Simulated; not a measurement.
# Rh2S2Au, PBE: a self-consistent calculation at fixed positions

Program: an electronic-structure code (development build), plane waves with its own PAW datasets. The cell is a known structure type with other elements put in, at an estimated volume. It was generated, and needn't be a real material.

## Input

Lengths are in Å, energies in eV and positions fractional. Keys for the starting density, mixing and convergence are left out.

```yaml
crystal:
  lattice:
    - [0.0, 3.699754, 0.0]
    - [3.699754, 0.0, 0.0]
    - [1.849877, 1.849877, -6.229675]
  atoms:
    - { symbol: Rh, position: [0.75, 0.25, 0.5] }
    - { symbol: Rh, position: [0.25, 0.75, 0.5] }
    - { symbol: S, position: [0.36, 0.36, 0.28] }
    - { symbol: S, position: [0.64, 0.64, 0.72] }
    - { symbol: Au, position: [0.0, 0.0, 0.0] }
kpoints:
  mp_grid: { grid: [5, 5, 3], shift: [0.0, 0.0, 0.5] }
magnetization:
  spin_polarized: false
scf:
  occupations: { method: fermi_dirac }
  lower_state_search: "off"
hamiltonian:
  pseudopotentials: { kind: paw }
  xc: pbe
basis:
  ecutwfc: 420
```

## Result

- Free energy: -27758.4216 eV per cell, -5551.6843 eV per atom (its zero depends on the PAW datasets)
- Energy extrapolated to zero smearing: -27758.3738 eV per cell
- Valence electrons: 65
- k-points at the start of the run: 24
- Spin: not polarised

Electrons near each atom are the smooth valence density's integral over a sphere (radii in Å: Rh 1.40, S 1.32, Au 1.40). The spheres may overlap, only waves up to 11 Å⁻¹ are summed, and the values aren't ionic charges.

| Atom | Electrons |
|---|---|
| Rh 1 | 16.79 |
| Rh 2 | 16.79 |
| S 3 | 5.63 |
| S 4 | 5.63 |
| Au 5 | 17.62 |

Long-wave Fourier components of the smooth valence density, as its integral over the cell times exp(-iG·r), in electrons:

| h k l | d, Å | Re | Im |
|---|---|---|---|
| 0 0 1 | 6.230 | -15.1 | 0.00 |
| 0 1 0 | 3.547 | 9.23 | 0.00 |
| 0 1 1 | 3.547 | 9.23 | 0.00 |
| 1 0 0 | 3.547 | 9.23 | 0.00 |
| 1 0 1 | 3.547 | 9.23 | 0.00 |
| 0 0 2 | 3.115 | 29.2 | 0.00 |
| 0 1 2 | 2.763 | 14.7 | 0.00 |
| 0 1 -1 | 2.763 | 14.7 | 0.00 |
| 1 0 2 | 2.763 | 14.7 | 0.00 |
| 1 0 -1 | 2.763 | 14.7 | 0.00 |
| 1 1 1 | 2.616 | -4.66 | 0.00 |
| 1 -1 0 | 2.616 | -4.65 | 0.00 |
| 1 1 0 | 2.412 | 25.9 | 0.00 |
| 1 1 2 | 2.412 | 25.9 | 0.00 |

This state isn't known to be the ground state.
